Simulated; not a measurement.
# Ti4O6, a composed functional: a self-consistent calculation at fixed positions

Program: an electronic-structure code (development build), plane waves with its own PAW datasets. The cell is strained, with displaced atoms. It was generated, and needn't be a real material.

## Input

Lengths are in Å, energies in eV and positions fractional. Keys for the starting density, mixing and convergence are left out.

```yaml
crystal:
  lattice:
    - [5.38459799, -0.11082232, 0.13984317]
    - [2.85328665, 4.33242444, 0.1115825]
    - [3.0227374, 1.52573084, 4.27532176]
  atoms:
    - { symbol: Ti, position: [0.10012794, 0.0980072, 0.10648688] }
    - { symbol: Ti, position: [0.41711924, 0.39668602, 0.38083837] }
    - { symbol: Ti, position: [0.88274108, 0.91782761, 0.89992448] }
    - { symbol: Ti, position: [0.60157587, 0.59519979, 0.59463831] }
    - { symbol: O, position: [0.7075505, 0.78556899, 0.24448733] }
    - { symbol: O, position: [0.24087629, 0.70453322, 0.79718151] }
    - { symbol: O, position: [0.80884654, 0.2438421, 0.68358649] }
    - { symbol: O, position: [0.30201388, 0.20195258, 0.75554868] }
    - { symbol: O, position: [0.75490443, 0.3100453, 0.18976652] }
    - { symbol: O, position: [0.19836802, 0.76315497, 0.29811855] }
kpoints:
  mp_grid: { grid: [3, 3, 3], shift: [0, 0, 0] }
magnetization:
  spin_polarized: false
scf:
  occupations: { method: fermi_dirac }
hamiltonian:
  pseudopotentials: { kind: paw }
  xc:
    exchange: pbe
    correlation: pbe
    exx: [{ coeff: 0.286, omega: 0.872 }, { coeff: 0.14 }]
basis:
  ecutwfc: 420
```

## Result

The hybrid ran on the mesh above. Its free energy and density were then corrected to a 4×5×4 mesh, by adding the change that a PBE run showed between the two meshes.

- Free energy: -13376.9216 eV per cell, -1337.6922 eV per atom (its zero depends on the PAW datasets)
- Valence electrons: 84
- k-points at the start of the run: 14
- Spin: not polarised

Electrons near each atom are the smooth valence density's integral over a sphere (radii in Å: Ti 1.40, O 0.95). The spheres may overlap, only waves up to 11 Å⁻¹ are summed, and the values aren't ionic charges.

| Atom | Electrons |
|---|---|
| Ti 1 | 16.53 |
| Ti 2 | 15.59 |
| Ti 3 | 16.50 |
| Ti 4 | 15.88 |
| O 5 | 6.65 |
| O 6 | 6.34 |
| O 7 | 6.72 |
| O 8 | 6.39 |
| O 9 | 6.63 |
| O 10 | 6.59 |

Long-wave Fourier components of the smooth valence density, as its integral over the cell times exp(-iG·r), in electrons:

| h k l | d, Å | Re | Im |
|---|---|---|---|
| 1 1 1 | 4.465 | -2.37 | 0.32 |
| 1 0 0 | 4.203 | -0.10 | 1.57 |
| 0 0 1 | 4.182 | 0.49 | -1.39 |
| 0 1 0 | 4.092 | 0.55 | -0.85 |
| 1 0 1 | 3.787 | 18.7 | 0.11 |
| 0 1 1 | 3.662 | 19.4 | 0.79 |
| 1 1 0 | 3.549 | 20.1 | -0.98 |
| 1 1 2 | 2.719 | -29.5 | -1.81 |
| 2 1 1 | 2.682 | -29.1 | 0.16 |
| 1 2 1 | 2.582 | -27.8 | -0.23 |
| 1 -1 0 | 2.554 | 17.4 | -0.70 |
| 1 0 -1 | 2.517 | 16.4 | -0.84 |
| 0 1 -1 | 2.506 | 16.4 | -1.28 |
| 2 1 2 | 2.357 | -0.40 | 0.73 |

This state isn't known to be the ground state.
